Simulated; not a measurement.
# Au2Zn2Cu2O8, PBE: a self-consistent calculation at fixed positions

Program: an electronic-structure code (development build), plane waves with its own PAW datasets. The cell is a known structure type with other elements put in, then strained and with its atoms displaced. It was generated, and needn't be a real material.

## Input

Lengths are in Å, energies in eV and positions fractional. Keys for the starting density, mixing and convergence are left out.

```yaml
crystal:
  lattice:
    - [2.999978, 4.58293, 0.003861]
    - [2.900454, -4.51792, 0.013315]
    - [-0.019246, 0.00692, -6.58905]
  atoms:
    - { symbol: Au, position: [0.358121, 0.641759, 0.252864] }
    - { symbol: Au, position: [0.638039, 0.357252, 0.744725] }
    - { symbol: Zn, position: [0.992294, 0.987738, 0.497477] }
    - { symbol: Zn, position: [0.996173, 0.000993, 0.997262] }
    - { symbol: Cu, position: [0.692377, 0.319138, 0.251906] }
    - { symbol: Cu, position: [0.312427, 0.678466, 0.754796] }
    - { symbol: O, position: [0.717477, 0.772122, 0.247669] }
    - { symbol: O, position: [0.283103, 0.23322, 0.748743] }
    - { symbol: O, position: [0.762094, 0.706215, 0.745874] }
    - { symbol: O, position: [0.226974, 0.285723, 0.247359] }
    - { symbol: O, position: [0.26098, 0.744403, 0.452186] }
    - { symbol: O, position: [0.754947, 0.255623, 0.955481] }
    - { symbol: O, position: [0.756082, 0.253571, 0.543957] }
    - { symbol: O, position: [0.254973, 0.743709, 0.035874] }
kpoints:
  mp_grid: { grid: [4, 4, 3], shift: [0.5, 0.0, 0.5] }
magnetization:
  spin_polarized: false
scf:
  occupations: { method: fermi_dirac }
  lower_state_search: "off"
hamiltonian:
  pseudopotentials: { kind: paw }
  xc: pbe
basis:
  ecutwfc: 420
```

## Result

- Free energy: -50695.8373 eV per cell, -3621.1312 eV per atom (its zero depends on the PAW datasets)
- Energy extrapolated to zero smearing: -50695.7284 eV per cell
- Valence electrons: 148
- k-points at the start of the run: 24
- Spin: not polarised

Electrons near each atom are the smooth valence density's integral over a sphere (radii in Å: Au 1.40, Zn 1.40, Cu 1.40, O 0.95). The spheres may overlap, only waves up to 11 Å⁻¹ are summed, and the values aren't ionic charges.

| Atom | Electrons |
|---|---|
| Au 1 | 20.42 |
| Au 2 | 20.30 |
| Zn 3 | 10.99 |
| Zn 4 | 10.98 |
| Cu 5 | 18.35 |
| Cu 6 | 18.44 |
| O 7 | 5.71 |
| O 8 | 5.71 |
| O 9 | 5.80 |
| O 10 | 5.75 |
| O 11 | 6.03 |
| O 12 | 5.82 |
| O 13 | 5.89 |
| O 14 | 5.83 |

Long-wave Fourier components of the smooth valence density, as its integral over the cell times exp(-iG·r), in electrons:

| h k l | d, Å | Re | Im |
|---|---|---|---|
| 0 0 1 | 6.589 | -0.40 | 0.16 |
| 1 0 0 | 5.000 | -12.8 | 0.76 |
| 0 1 0 | 4.901 | -15.3 | 0.42 |
| 1 -1 0 | 4.550 | -10.1 | 1.71 |
| 1 0 -1 | 3.990 | -2.50 | -0.42 |
| 1 0 1 | 3.976 | 3.52 | -2.07 |
| 0 1 -1 | 3.944 | 2.12 | 0.55 |
| 0 1 1 | 3.921 | -1.57 | -0.52 |
| 1 -1 1 | 3.748 | 9.83 | 1.79 |
| 1 -1 -1 | 3.740 | -10.3 | 0.41 |
| 0 0 2 | 3.295 | -39.9 | 1.52 |
| 1 1 0 | 2.950 | 67.5 | 0.29 |
| 1 0 -2 | 2.756 | 38.5 | 0.28 |
| 1 0 2 | 2.746 | 42.3 | 0.61 |

This state isn't known to be the ground state.
